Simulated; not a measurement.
# ORb3Be2F8, a composed functional: a self-consistent calculation at fixed positions

Program: an electronic-structure code (development build), plane waves with its own PAW datasets. The cell is a known structure type with other elements put in, then strained and with its atoms displaced. It was generated, and needn't be a real material.

## Input

Lengths are in Å, energies in eV and positions fractional. Keys for the starting density, mixing and convergence are left out.

```yaml
crystal:
  lattice:
    - [5.718557, -0.028833, 0.194651]
    - [-2.884248, 4.837131, -0.158636]
    - [0.253365, -0.092149, 7.184418]
  atoms:
    - { symbol: O, position: [0.984101, 0.989399, 0.010817] }
    - { symbol: Rb, position: [0.008252, 0.988115, 0.483847] }
    - { symbol: Rb, position: [0.309439, 0.617233, 0.154775] }
    - { symbol: Rb, position: [0.706674, 0.346851, 0.85931] }
    - { symbol: Be, position: [0.33142, 0.612094, 0.740977] }
    - { symbol: Be, position: [0.699437, 0.34727, 0.278125] }
    - { symbol: F, position: [0.319682, 0.648598, 0.548081] }
    - { symbol: F, position: [0.694782, 0.33898, 0.487714] }
    - { symbol: F, position: [0.204871, 0.788424, 0.799811] }
    - { symbol: F, position: [0.183327, 0.396216, 0.830617] }
    - { symbol: F, position: [0.620358, 0.817223, 0.830317] }
    - { symbol: F, position: [0.782001, 0.183098, 0.168132] }
    - { symbol: F, position: [0.397569, 0.208913, 0.189616] }
    - { symbol: F, position: [0.812266, 0.612734, 0.17192] }
kpoints:
  mp_grid: { grid: [4, 4, 3], shift: [0.5, 0.0, 0.0] }
magnetization:
  spin_polarized: false
scf:
  occupations: { method: fermi_dirac }
  lower_state_search: "off"
hamiltonian:
  pseudopotentials: { kind: paw }
  xc: { exchange: { slater: 0.13, pbe: 0.87 }, correlation: vwn5 }
basis:
  ecutwfc: 420
```

## Result

- Free energy: -17161.1976 eV per cell, -1225.7998 eV per atom (its zero depends on the PAW datasets)
- Energy extrapolated to zero smearing: -17161.0204 eV per cell
- Valence electrons: 93
- k-points at the start of the run: 24
- Spin: not polarised

Electrons near each atom are the smooth valence density's integral over a sphere (radii in Å: O 0.95, Rb 1.40, Be 1.31, F 0.96). The spheres may overlap, only waves up to 11 Å⁻¹ are summed, and the values aren't ionic charges.

| Atom | Electrons |
|---|---|
| O 1 | 5.05 |
| Rb 2 | 7.45 |
| Rb 3 | 7.53 |
| Rb 4 | 7.55 |
| Be 5 | 8.66 |
| Be 6 | 6.64 |
| F 7 | 6.79 |
| F 8 | 6.77 |
| F 9 | 6.72 |
| F 10 | 6.91 |
| F 11 | 6.71 |
| F 12 | 6.80 |
| F 13 | 6.73 |
| F 14 | 6.77 |

Long-wave Fourier components of the smooth valence density, as its integral over the cell times exp(-iG·r), in electrons:

| h k l | d, Å | Re | Im |
|---|---|---|---|
| 0 0 1 | 7.170 | 11.3 | 0.16 |
| 1 -1 0 | 4.931 | -5.60 | 1.96 |
| 1 0 0 | 4.893 | -0.03 | 1.43 |
| 0 1 0 | 4.821 | -7.11 | -0.33 |
| 1 -1 1 | 4.208 | -8.80 | -1.42 |
| 1 0 1 | 4.132 | 10.1 | 2.73 |
| 0 1 -1 | 4.048 | 11.4 | 0.49 |
| 1 0 -1 | 3.957 | -7.48 | 2.20 |
| 0 1 1 | 3.955 | -9.80 | -1.83 |
| 1 -1 -1 | 3.932 | 12.7 | 6.25 |
| 0 0 2 | 3.585 | -5.70 | -2.21 |
| 1 -1 2 | 3.005 | 4.31 | 0.72 |
| 1 0 2 | 2.958 | 6.11 | 4.91 |
| 0 1 -2 | 2.912 | 5.05 | -3.08 |

This state isn't known to be the ground state.
